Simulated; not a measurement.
# In2Br2, PBE: a self-consistent calculation at fixed positions

Program: an electronic-structure code (development build), plane waves with its own PAW datasets. The cell is a known structure type with other elements put in, then strained and with its atoms displaced. It was generated, and needn't be a real material.

## Input

Lengths are in Å, energies in eV and positions fractional. Keys for the starting density, mixing and convergence are left out.

```yaml
crystal:
  lattice:
    - [4.360104, 0.10649, -0.059365]
    - [2.03702, -5.956603, -0.099571]
    - [0.061364, -0.053786, -4.657208]
  atoms:
    - { symbol: In, position: [0.394864, 0.201706, 0.757054] }
    - { symbol: In, position: [0.608941, 0.802209, 0.245947] }
    - { symbol: Br, position: [0.148955, 0.729172, 0.736969] }
    - { symbol: Br, position: [0.847652, 0.313614, 0.23338] }
kpoints:
  mp_grid: { grid: [4, 3, 4], shift: [0.5, 0.0, 0.5] }
magnetization:
  spin_polarized: false
scf:
  occupations: { method: cold, width: 0.0317 }
  lower_state_search: "off"
hamiltonian:
  pseudopotentials: { kind: paw }
  xc: pbe
basis:
  ecutwfc: 420
```

## Result

- Free energy: -16764.6771 eV per cell, -4191.1693 eV per atom (its zero depends on the PAW datasets)
- Energy extrapolated to zero smearing: -16764.6771 eV per cell
- Valence electrons: 40
- k-points at the start of the run: 24
- Spin: not polarised

Electrons near each atom are the smooth valence density's integral over a sphere (radii in Å: In 1.40, Br 1.40). The spheres may overlap, only waves up to 11 Å⁻¹ are summed, and the values aren't ionic charges.

| Atom | Electrons |
|---|---|
| In 1 | 11.26 |
| In 2 | 11.28 |
| Br 3 | 6.05 |
| Br 4 | 6.05 |

Long-wave Fourier components of the smooth valence density, as the integral over the cell of the density times exp(-iG·r), in electrons:

| h k l | d, Å | Re | Im |
|---|---|---|---|
| 0 1 0 | 6.003 | 3.93 | 0.31 |
| 0 0 1 | 4.655 | 0.81 | 0.00 |
| 1 0 0 | 4.160 | -9.59 | 0.23 |
| 1 1 0 | 4.032 | -10.1 | -0.28 |
| 0 1 1 | 3.722 | 9.26 | -0.05 |
| 0 1 -1 | 3.636 | -9.08 | -1.60 |
| 1 0 1 | 3.130 | 14.3 | 0.35 |
| 1 1 1 | 3.100 | -13.6 | 0.46 |
| 1 0 -1 | 3.074 | -14.8 | 0.43 |
| 1 -1 0 | 3.021 | -0.18 | -0.79 |
| 0 2 0 | 3.002 | -16.8 | 1.63 |
| 1 1 -1 | 2.998 | 12.2 | -1.11 |
| 1 2 0 | 2.878 | -0.91 | 1.10 |
| 0 2 1 | 2.551 | 9.25 | -0.60 |

This state isn't known to be the ground state.
